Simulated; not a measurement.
# Mg3Ga3Pr3, a composed functional: a self-consistent calculation at fixed positions

Program: an electronic-structure code (development build), plane waves with its own PAW datasets. The cell is a known structure type with other elements put in, at an estimated volume. It was generated, and needn't be a real material.

## Input

Lengths are in Å, energies in eV and positions fractional. Keys for the starting density, mixing and convergence are left out.

```yaml
crystal:
  lattice:
    - [3.755775, 6.50519, 0.0]
    - [-3.755775, 6.50519, 0.0]
    - [0.0, 0.0, 4.557238]
  atoms:
    - { symbol: Mg, position: [0.2444, 0.7556, 0.5] }
    - { symbol: Mg, position: [0.7556, 0.0, 0.5] }
    - { symbol: Mg, position: [0.0, 0.2444, 0.5] }
    - { symbol: Ga, position: [0.0, 0.0, 0.0] }
    - { symbol: Ga, position: [0.3333, 0.3334, 0.5] }
    - { symbol: Ga, position: [0.6667, 0.6666, 0.5] }
    - { symbol: Pr, position: [0.57582, 0.42418, 0.0] }
    - { symbol: Pr, position: [0.42418, 0.0, 0.0] }
    - { symbol: Pr, position: [0.0, 0.57582, 0.0] }
kpoints:
  mp_grid: { grid: [3, 3, 4], shift: [0.0, 0.0, 0.0] }
magnetization:
  spin_polarized: false
scf:
  occupations: { method: fermi_dirac }
  lower_state_search: "off"
hamiltonian:
  pseudopotentials: { kind: paw }
  xc: { exchange: rpbe, correlation: pbe }
basis:
  ecutwfc: 420
```

## Result

- Free energy: -37981.3572 eV per cell, -4220.1508 eV per atom (its zero depends on the PAW datasets)
- Energy extrapolated to zero smearing: -37980.6116 eV per cell
- Valence electrons: 108
- k-points at the start of the run: 12
- Spin: not polarised

Electrons near each atom are the smooth valence density's integral over a sphere (radii in Å: Mg 1.40, Ga 1.40, Pr 1.40). The spheres may overlap, only waves up to 11 Å⁻¹ are summed, and the values aren't ionic charges.

| Atom | Electrons |
|---|---|
| Mg 1 | 8.93 |
| Mg 2 | 8.93 |
| Mg 3 | 8.93 |
| Ga 4 | 12.00 |
| Ga 5 | 12.04 |
| Ga 6 | 12.04 |
| Pr 7 | 10.42 |
| Pr 8 | 10.42 |
| Pr 9 | 10.42 |

Long-wave Fourier components of the smooth valence density, as its integral over the cell times exp(-iG·r), in electrons:

| h k l | d, Å | Re | Im |
|---|---|---|---|
| 0 1 0 | 6.505 | 1.43 | 0.00 |
| 1 0 0 | 6.505 | 1.44 | 0.00 |
| 1 1 0 | 6.505 | 1.44 | 0.00 |
| 0 0 1 | 4.557 | -9.94 | 0.00 |
| 1 -1 0 | 3.756 | 14.7 | 2.34 |
| 1 2 0 | 3.756 | 14.7 | 2.34 |
| 2 1 0 | 3.756 | 14.7 | -2.34 |
| 0 1 1 | 3.732 | 6.37 | 0.00 |
| 0 1 -1 | 3.732 | 6.37 | 0.00 |
| 1 0 1 | 3.732 | 6.36 | 0.00 |
| 1 0 -1 | 3.732 | 6.36 | 0.00 |
| 1 1 1 | 3.732 | 6.36 | 0.00 |
| 1 1 -1 | 3.732 | 6.36 | 0.00 |
| 0 2 0 | 3.253 | 6.00 | 0.00 |

This state isn't known to be the ground state.
